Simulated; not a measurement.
# Cs2H2Cu2S6, PBE +U: a self-consistent calculation at fixed positions

Program: an electronic-structure code (development build), plane waves with its own PAW datasets. The cell is a known structure type with other elements put in, then strained and with its atoms displaced. It was generated, and needn't be a real material.

## Input

Lengths are in Å, energies in eV and positions fractional. Keys for the starting density, mixing and convergence are left out.

```yaml
crystal:
  lattice:
    - [3.810912, -0.043513, -0.011969]
    - [1.987984, -7.271426, -0.250166]
    - [0.0309, -0.332368, -9.893492]
  atoms:
    - { symbol: Cs, position: [0.739862, 0.514419, 0.753175] }
    - { symbol: Cs, position: [0.253038, 0.473766, 0.250284] }
    - { symbol: H, position: [0.000467, 0.01265, 0.003636] }
    - { symbol: H, position: [0.97802, 0.002281, 0.493454] }
    - { symbol: Cu, position: [0.453889, 0.074995, 0.74853], spin: 1.0 }
    - { symbol: Cu, position: [0.529843, 0.932735, 0.254575], spin: 1.0 }
    - { symbol: S, position: [0.085667, 0.881681, 0.751544] }
    - { symbol: S, position: [0.922432, 0.109594, 0.242664] }
    - { symbol: S, position: [0.387547, 0.228737, 0.951418] }
    - { symbol: S, position: [0.625843, 0.765724, 0.440495] }
    - { symbol: S, position: [0.625801, 0.767918, 0.055692] }
    - { symbol: S, position: [0.380642, 0.232552, 0.555918] }
kpoints:
  mp_grid: { grid: [5, 3, 2], shift: [0.0, 0.0, 0.0] }
magnetization:
  spin_polarized: true
scf:
  occupations: { method: fermi_dirac }
  lower_state_search: "off"
hamiltonian:
  pseudopotentials: { kind: paw }
  xc: pbe
  hubbard:
    projectors: all-electron-ortho-atomic
    sites: [{ species: Cu, l: d, u_eff: 3.79 }]
basis:
  ecutwfc: 420
```

## Result

- Free energy: -30030.0010 eV per cell, -2502.5001 eV per atom (its zero depends on the PAW datasets)
- Energy extrapolated to zero smearing: -30029.8036 eV per cell
- Valence electrons: 94
- k-points at the start of the run: 16
- Spin: collinear
- Total spin moment of the cell: about 4.0 μB

Electrons near each atom are the smooth valence density's integral over a sphere (radii in Å: Cs 1.40, H 0.66, Cu 1.40, S 1.32). The spheres may overlap, only waves up to 11 Å⁻¹ are summed, and the values aren't ionic charges. The spin moments are the program's own, from other spheres that don't overlap.

| Atom | Electrons | Spin moment, μB |
|---|---|---|
| Cs 1 | 6.73 | 0.03 |
| Cs 2 | 6.73 | 0.03 |
| H 3 | 0.36 | -0.10 |
| H 4 | 0.36 | -0.10 |
| Cu 5 | 18.73 | 0.24 |
| Cu 6 | 18.83 | 0.23 |
| S 7 | 5.10 | 0.33 |
| S 8 | 5.15 | 0.24 |
| S 9 | 5.02 | 0.40 |
| S 10 | 5.11 | 0.36 |
| S 11 | 5.00 | 0.53 |
| S 12 | 5.10 | 0.35 |

Long-wave Fourier components of the smooth valence density, as its integral over the cell times exp(-iG·r), in electrons:

| h k l | d, Å | Re | Im |
|---|---|---|---|
| 0 0 1 | 9.877 | -0.12 | -0.40 |
| 0 1 0 | 7.236 | 30.2 | -1.16 |
| 0 1 1 | 6.033 | 13.4 | -0.93 |
| 0 1 -1 | 5.659 | -14.0 | 0.32 |
| 0 0 2 | 4.938 | -39.0 | 0.45 |
| 0 1 2 | 4.213 | -24.0 | 0.71 |
| 0 1 -2 | 3.957 | -21.6 | 0.33 |
| 1 1 0 | 3.705 | -34.1 | -0.57 |
| 1 0 0 | 3.664 | -33.5 | -1.34 |
| 0 2 0 | 3.618 | 16.3 | -0.65 |
| 1 1 1 | 3.495 | -2.01 | 0.40 |
| 0 2 1 | 3.473 | 20.2 | -1.69 |
| 1 0 -1 | 3.449 | -5.13 | -0.04 |
| 1 1 -1 | 3.444 | 3.49 | -0.52 |

This state isn't known to be the ground state.
